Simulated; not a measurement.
# P2Sc2, r2SCAN: a self-consistent calculation at fixed positions

Program: an electronic-structure code (development build), plane waves with its own PAW datasets. The cell is strained, with displaced atoms. It was generated, and needn't be a real material.

## Input

Lengths are in Å, energies in eV and positions fractional. Keys for the starting density, mixing and convergence are left out.

```yaml
crystal:
  lattice:
    - [-2.705769, 0.014947, 2.706361]
    - [2.713997, -0.00459, 2.71459]
    - [-0.019537, 5.456389, 0.010357]
  atoms:
    - { symbol: P, position: [0.00098, 0.001998, 0.469248] }
    - { symbol: P, position: [0.529822, 0.56221, 0.981594] }
    - { symbol: Sc, position: [0.99582, 0.006312, 0.966221] }
    - { symbol: Sc, position: [0.495507, 0.537121, 0.504426] }
kpoints:
  mp_grid: { grid: [5, 5, 4], shift: [0.0, 0.0, 0.5] }
magnetization:
  spin_polarized: false
scf:
  occupations: { method: fermi_dirac }
  lower_state_search: "off"
hamiltonian:
  pseudopotentials: { kind: paw }
  xc: r2scan
basis:
  ecutwfc: 500
```

## Result

- Free energy: -5805.9517 eV per cell, -1451.4879 eV per atom (its zero depends on the PAW datasets)
- Energy extrapolated to zero smearing: -5805.9464 eV per cell
- Valence electrons: 32
- k-points at the start of the run: 50
- Spin: not polarised

Electrons near each atom are the smooth valence density's integral over a sphere (radii in Å: P 1.39, Sc 1.40). The spheres may overlap, only waves up to 11 Å⁻¹ are summed, and the values aren't ionic charges.

| Atom | Electrons |
|---|---|
| P 1 | 4.64 |
| P 2 | 4.68 |
| Sc 3 | 9.50 |
| Sc 4 | 9.47 |

Long-wave Fourier components of the smooth valence density, as the integral over the cell of the density times exp(-iG·r), in electrons:

| h k l | d, Å | Re | Im |
|---|---|---|---|
| 0 0 1 | 5.456 | -0.15 | 1.86 |
| 0 1 0 | 3.839 | 0.43 | 2.54 |
| 1 0 0 | 3.827 | 0.05 | 0.51 |
| 1 0 1 | 3.145 | 8.76 | 1.32 |
| 0 1 -1 | 3.143 | 8.89 | -1.51 |
| 0 1 1 | 3.136 | 8.69 | -0.37 |
| 1 0 -1 | 3.122 | 8.92 | 0.21 |
| 0 0 2 | 2.728 | 13.7 | 2.94 |
| 1 1 0 | 2.711 | 13.9 | -2.05 |
| 1 -1 0 | 2.710 | 14.0 | 2.14 |
| 1 -1 1 | 2.434 | -0.08 | 0.40 |
| 1 1 1 | 2.431 | -0.06 | 1.62 |
| 1 1 -1 | 2.424 | -0.29 | -0.70 |
| 1 -1 -1 | 2.420 | 0.20 | -1.97 |

This state isn't known to be the ground state.
